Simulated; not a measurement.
# ScH2, r2SCAN: a self-consistent calculation at fixed positions

Program: an electronic-structure code (development build), plane waves with its own PAW datasets. The cell matches entry 9009038 of the Crystallography Open Database, at 1.012 times its volume per atom.

## Input

Lengths are in Å, energies in eV and positions fractional. Keys for the starting density, mixing and convergence are left out.

```yaml
crystal:
  lattice:
    - [0.0, 2.401366, 2.401366]
    - [2.401366, 0.0, 2.401366]
    - [2.401366, 2.401366, 0.0]
  atoms:
    - { symbol: Sc, position: [0.0, 0.0, 0.0] }
    - { symbol: H, position: [0.25, 0.25, 0.25] }
    - { symbol: H, position: [0.75, 0.75, 0.75] }
kpoints:
  mp_grid: { grid: [6, 6, 6], shift: [0.0, 0.0, 0.0] }
magnetization:
  spin_polarized: false
scf:
  occupations: { method: tetrahedron }
  lower_state_search: "off"
hamiltonian:
  pseudopotentials: { kind: paw }
  xc: r2scan
basis:
  ecutwfc: 500
```

## Result

- Free energy: -2174.7424 eV per cell, -724.9141 eV per atom (its zero depends on the PAW datasets)
- Valence electrons: 13
- k-points at the start of the run: 16
- Spin: not polarised

Electrons near each atom are the smooth valence density's integral over a sphere (radii in Å: Sc 1.40, H 0.66). The spheres may overlap, only waves up to 11 Å⁻¹ are summed, and the values aren't ionic charges.

| Atom | Electrons |
|---|---|
| Sc 1 | 9.59 |
| H 2 | 0.72 |
| H 3 | 0.72 |

Long-wave Fourier components of the smooth valence density, as its integral over the cell times exp(-iG·r), in electrons:

| h k l | d, Å | Re | Im |
|---|---|---|---|
| 0 0 1 | 2.773 | 5.84 | 0.00 |
| 0 1 0 | 2.773 | 5.84 | 0.00 |
| 1 0 0 | 2.773 | 5.84 | 0.00 |
| 1 1 1 | 2.773 | 5.84 | 0.00 |
| 0 1 1 | 2.401 | 3.87 | 0.00 |
| 1 0 1 | 2.401 | 3.87 | 0.00 |
| 1 1 0 | 2.401 | 3.87 | 0.00 |
| 0 1 -1 | 1.698 | 3.89 | 0.00 |
| 1 0 -1 | 1.698 | 3.89 | 0.00 |
| 1 1 2 | 1.698 | 3.89 | 0.00 |
| 1 2 1 | 1.698 | 3.89 | 0.00 |
| 1 -1 0 | 1.698 | 3.89 | 0.00 |
| 2 1 1 | 1.698 | 3.89 | 0.00 |
| 0 1 2 | 1.448 | 2.18 | 0.00 |

This state isn't known to be the ground state.
